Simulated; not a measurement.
# NiHgRh2Fe2, r2SCAN: a self-consistent calculation at fixed positions

Program: an electronic-structure code (development build), plane waves with its own PAW datasets. The cell is a stack of two films. It was generated, and needn't be a real material.

## Input

Lengths are in Å, energies in eV and positions fractional. Keys for the starting density, mixing and convergence are left out.

```yaml
crystal:
  lattice:
    - [3.091976, -0.00822, -0.003996]
    - [-0.008433, 3.16977, -0.009985]
    - [-0.013181, -0.032107, 10.179428]
  atoms:
    - { symbol: Ni, position: [0.350429, 0.416883, 0.075139] }
    - { symbol: Hg, position: [0.881145, 0.917597, 0.231477] }
    - { symbol: Rh, position: [0.02201, 0.572029, 0.448093] }
    - { symbol: Rh, position: [0.980242, 0.59175, 0.736108] }
    - { symbol: Fe, position: [0.488474, 0.103225, 0.589514] }
    - { symbol: Fe, position: [0.512278, 0.118109, 0.878922] }
kpoints:
  mp_grid: { grid: [6, 6, 2], shift: [0.0, 0.5, 0.0] }
magnetization:
  spin_polarized: false
scf:
  occupations: { method: methfessel_paxton, width: 0.0822 }
  lower_state_search: "off"
hamiltonian:
  pseudopotentials: { kind: paw }
  xc: r2scan
basis:
  ecutwfc: 500
```

## Result

- Free energy: -41468.8082 eV per cell, -6911.4680 eV per atom (its zero depends on the PAW datasets)
- Energy extrapolated to zero smearing: -41468.8078 eV per cell
- Valence electrons: 104
- k-points at the start of the run: 36
- Spin: not polarised

Electrons near each atom are the smooth valence density's integral over a sphere (radii in Å: Ni 1.38, Hg 1.40, Rh 1.40, Fe 1.40). The spheres may overlap, only waves up to 11 Å⁻¹ are summed, and the values aren't ionic charges.

| Atom | Electrons |
|---|---|
| Ni 1 | 17.42 |
| Hg 2 | 18.73 |
| Rh 3 | 16.15 |
| Rh 4 | 16.16 |
| Fe 5 | 15.56 |
| Fe 6 | 15.42 |

Long-wave Fourier components of the smooth valence density, as its integral over the cell times exp(-iG·r), in electrons:

| h k l | d, Å | Re | Im |
|---|---|---|---|
| 0 0 1 | 10.179 | -0.91 | 2.99 |
| 0 0 2 | 5.090 | -2.73 | -9.38 |
| 0 0 3 | 3.393 | -12.5 | -1.10 |
| 0 1 0 | 3.170 | -2.14 | -4.61 |
| 1 0 0 | 3.092 | -0.15 | -2.53 |
| 0 1 -1 | 3.032 | -8.75 | -9.38 |
| 0 1 1 | 3.021 | 6.83 | -10.8 |
| 1 0 -1 | 2.961 | -16.9 | 5.92 |
| 1 0 1 | 2.956 | -14.0 | -18.2 |
| 0 1 -2 | 2.698 | -6.85 | -17.2 |
| 0 1 2 | 2.683 | -15.2 | -11.1 |
| 1 0 -2 | 2.646 | -12.1 | -23.1 |
| 1 0 2 | 2.639 | -26.2 | -8.57 |
| 0 0 4 | 2.545 | 0.00 | -2.17 |

This state isn't known to be the ground state.
